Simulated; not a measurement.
# KF3CoS2O4, r2SCAN +U: a self-consistent calculation at fixed positions

Program: an electronic-structure code (development build), plane waves with its own PAW datasets. The cell is a stack of two films. It was generated, and needn't be a real material.

## Input

Lengths are in Å, energies in eV and positions fractional. Keys for the starting density, mixing and convergence are left out.

```yaml
crystal:
  lattice:
    - [4.283018, -0.056452, 0.001895]
    - [0.129031, -4.226518, 0.023243]
    - [0.005077, -0.06222, 11.57811]
  atoms:
    - { symbol: K, position: [0.942758, 0.076728, 0.259312], spin: 0.0 }
    - { symbol: F, position: [0.907669, 0.587511, 0.073137], spin: 0.0 }
    - { symbol: F, position: [0.451585, 0.573199, 0.266671], spin: 0.0 }
    - { symbol: F, position: [0.427948, 0.037238, 0.092846], spin: 0.0 }
    - { symbol: Co, position: [0.447561, 0.545877, 0.073297], spin: 3.0 }
    - { symbol: S, position: [0.846778, 0.598944, 0.53398], spin: 0.0 }
    - { symbol: S, position: [0.361559, 0.101669, 0.822335], spin: 0.0 }
    - { symbol: O, position: [0.146612, 0.542351, 0.46295], spin: 0.0 }
    - { symbol: O, position: [0.802858, 0.870002, 0.627593], spin: 0.0 }
    - { symbol: O, position: [0.633133, 0.083723, 0.901021], spin: 0.0 }
    - { symbol: O, position: [0.346362, 0.342604, 0.748143], spin: 0.0 }
kpoints:
  mp_grid: { grid: [4, 4, 2], shift: [0.0, 0.5, 0.0] }
magnetization:
  spin_polarized: true
scf:
  occupations: { method: fermi_dirac }
hamiltonian:
  pseudopotentials: { kind: paw }
  xc: r2scan
  hubbard:
    projectors: all-electron-ortho-atomic
    sites: [{ species: Co, l: d, u_eff: 1.48 }]
basis:
  ecutwfc: 500
```

## Result

- Free energy: -13185.5513 eV per cell, -1198.6865 eV per atom (its zero depends on the PAW datasets)
- Energy extrapolated to zero smearing: -13185.5398 eV per cell
- Valence electrons: 83
- k-points at the start of the run: 16
- Spin: collinear
- Total spin moment of the cell: about 3.0 μB

Electrons near each atom are the smooth valence density's integral over a sphere (radii in Å: K 1.40, F 0.96, Co 1.39, S 1.32, O 0.95). The spheres may overlap, only waves up to 11 Å⁻¹ are summed, and the values aren't ionic charges. The spin moments are the program's own, from other spheres that don't overlap.

| Atom | Electrons | Spin moment, μB |
|---|---|---|
| K 1 | 7.80 | 0.00 |
| F 2 | 6.71 | 0.06 |
| F 3 | 6.67 | 0.04 |
| F 4 | 6.72 | 0.05 |
| Co 5 | 15.83 | 2.62 |
| S 6 | 6.61 | 0.00 |
| S 7 | 8.26 | 0.00 |
| O 8 | 5.70 | 0.00 |
| O 9 | 5.64 | 0.00 |
| O 10 | 5.83 | 0.00 |
| O 11 | 6.09 | 0.00 |

Eigenvalues of the Hubbard occupation matrices (spin up; spin down):

- Co 5 3d: 0.99 0.99 1.00 1.00 1.00; 0.03 0.07 0.10 0.98 0.99

Long-wave Fourier components of the smooth valence density, as its integral over the cell times exp(-iG·r), in electrons:

| h k l | d, Å | Re | Im |
|---|---|---|---|
| 0 0 1 | 11.578 | 17.5 | -11.3 |
| 0 0 2 | 5.789 | 4.21 | -17.6 |
| 1 0 0 | 4.279 | -15.7 | -2.92 |
| 0 1 0 | 4.224 | -12.5 | 3.85 |
| 1 0 1 | 4.014 | -23.3 | -2.40 |
| 1 0 -1 | 4.013 | -18.7 | -4.02 |
| 0 1 1 | 3.982 | 5.74 | 6.73 |
| 0 1 -1 | 3.955 | -8.31 | -13.8 |
| 0 0 3 | 3.859 | -1.63 | -12.3 |
| 1 0 2 | 3.442 | 2.94 | 8.25 |
| 1 0 -2 | 3.440 | -1.87 | -1.63 |
| 0 1 2 | 3.430 | -0.90 | 19.9 |
| 0 1 -2 | 3.395 | -22.7 | 0.68 |
| 1 1 0 | 3.074 | 1.20 | 12.6 |

This state isn't known to be the ground state.
